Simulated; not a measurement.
# Sn2Ni2Co2, a composed functional: a self-consistent calculation at fixed positions

Program: an electronic-structure code (development build), plane waves with its own PAW datasets. The cell is strained, with displaced atoms. It was generated, and needn't be a real material.

## Input

Lengths are in Å, energies in eV and positions fractional. Keys for the starting density, mixing and convergence are left out.

```yaml
crystal:
  lattice:
    - [1.967869, 3.683041, -0.040209]
    - [-2.148706, 3.787447, -0.044697]
    - [0.005674, -0.061966, 5.113081]
  atoms:
    - { symbol: Sn, position: [0.314889, 0.338407, 0.249196] }
    - { symbol: Sn, position: [0.691954, 0.675422, 0.76437] }
    - { symbol: Ni, position: [0.351519, 0.331042, 0.759908] }
    - { symbol: Ni, position: [0.679555, 0.690138, 0.247112] }
    - { symbol: Co, position: [0.982463, 0.030014, 0.005318] }
    - { symbol: Co, position: [0.997664, 0.989087, 0.50607] }
kpoints:
  mp_grid: { grid: [5, 5, 4], shift: [0.5, 0.0, 0.5] }
magnetization:
  spin_polarized: false
scf:
  occupations: { method: fermi_dirac }
  lower_state_search: "off"
hamiltonian:
  pseudopotentials: { kind: paw }
  xc:
    exchange: { pbe: { weight: 1.0, kappa: 0.592, mu: 0.1258 } }
    correlation: lyp
basis:
  ecutwfc: 420
```

## Result

- Free energy: -33648.8620 eV per cell, -5608.1437 eV per atom (its zero depends on the PAW datasets)
- Energy extrapolated to zero smearing: -33648.7661 eV per cell
- Valence electrons: 98
- k-points at the start of the run: 50
- Spin: not polarised

Electrons near each atom are the smooth valence density's integral over a sphere (radii in Å: Sn 1.40, Ni 1.38, Co 1.39). The spheres may overlap, only waves up to 11 Å⁻¹ are summed, and the values aren't ionic charges.

| Atom | Electrons |
|---|---|
| Sn 1 | 12.74 |
| Sn 2 | 12.72 |
| Ni 3 | 18.10 |
| Ni 4 | 18.16 |
| Co 5 | 16.83 |
| Co 6 | 16.75 |

Long-wave Fourier components of the smooth valence density, as its integral over the cell times exp(-iG·r), in electrons:

| h k l | d, Å | Re | Im |
|---|---|---|---|
| 0 0 1 | 5.112 | 2.39 | -0.01 |
| 1 1 0 | 3.731 | -0.57 | 3.57 |
| 0 1 0 | 3.680 | 5.39 | -0.40 |
| 1 0 0 | 3.529 | 5.22 | 3.34 |
| 1 1 -1 | 3.048 | 8.72 | -5.01 |
| 0 1 -1 | 3.005 | -11.4 | -2.22 |
| 1 1 1 | 2.981 | -10.8 | 1.02 |
| 0 1 1 | 2.969 | 9.28 | -4.06 |
| 1 0 -1 | 2.918 | -9.27 | 3.25 |
| 1 0 1 | 2.891 | 7.38 | -0.48 |
| 0 0 2 | 2.556 | -15.9 | 0.64 |
| 1 2 0 | 2.177 | 53.0 | -7.47 |
| 1 1 -2 | 2.132 | 39.9 | -0.03 |
| 0 1 -2 | 2.112 | 34.0 | 0.33 |

This state isn't known to be the ground state.
